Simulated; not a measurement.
# Pt2V, PBE with spin-orbit coupling: a self-consistent calculation at fixed positions

Program: an electronic-structure code (development build), plane waves with its own PAW datasets. The cell is a known structure type with other elements put in, at an estimated volume. It was generated, and needn't be a real material.

## Input

Lengths are in Å, energies in eV and positions fractional. Keys for the starting density, mixing and convergence are left out.

```yaml
crystal:
  lattice:
    - [0.0, 0.0, 3.88167836]
    - [2.7518558, 0.0, 0.0]
    - [1.3759284, 4.15529294, -1.94083968]
  atoms:
    - { symbol: Pt, position: [0.337, 0.663, 0.674] }
    - { symbol: Pt, position: [0.663, 0.337, 0.326] }
    - { symbol: V, position: [0.0, 0.0, 0.0], spin: 2, spin_axis: [0.28736, 0.86783, -0.40534] }
kpoints:
  mp_grid: { grid: [5, 7, 4], shift: [0.0, 0.0, 0.0] }
magnetization:
  noncollinear: true
  spin_orbit: true
scf:
  occupations: { method: fermi_dirac }
hamiltonian:
  pseudopotentials: { kind: paw_fr }
  xc: pbe
basis:
  ecutwfc: 420
```

## Result

- Free energy: -28029.4315 eV per cell, -9343.1438 eV per atom (its zero depends on the PAW datasets)
- Energy extrapolated to zero smearing: -28029.3954 eV per cell
- Valence electrons: 49
- k-points at the start of the run: 71
- Spin: spinor wavefunctions, with every site's spin moment under 0.01 μB

Electrons near each atom are the smooth valence density's integral over a sphere (radii in Å: Pt 1.40, V 1.40). The spheres may overlap, only waves up to 11 Å⁻¹ are summed, and the values aren't ionic charges.

| Atom | Electrons |
|---|---|
| Pt 1 | 17.14 |
| Pt 2 | 17.14 |
| V 3 | 12.26 |

Long-wave Fourier components of the smooth valence density, as its integral over the cell times exp(-iG·r), in electrons:

| h k l | d, Å | Re | Im |
|---|---|---|---|
| 0 0 1 | 4.155 | -2.44 | 0.00 |
| 1 0 -1 | 3.517 | -3.59 | 0.00 |
| 1 0 0 | 3.517 | -3.59 | 0.00 |
| 0 1 1 | 2.612 | -2.34 | 0.00 |
| 0 1 0 | 2.612 | -2.34 | 0.00 |
| 1 0 -2 | 2.255 | 21.7 | 0.00 |
| 1 0 1 | 2.255 | 21.7 | 0.00 |
| 1 1 0 | 2.245 | 21.7 | 0.00 |
| 1 -1 -1 | 2.245 | 21.7 | 0.00 |
| 0 0 2 | 2.078 | -1.93 | 0.00 |
| 1 -1 -2 | 1.975 | -0.15 | 0.00 |
| 1 1 1 | 1.975 | -0.15 | 0.00 |
| 1 1 -1 | 1.975 | -0.15 | 0.00 |
| 1 -1 0 | 1.975 | -0.15 | 0.00 |

This state isn't known to be the ground state.
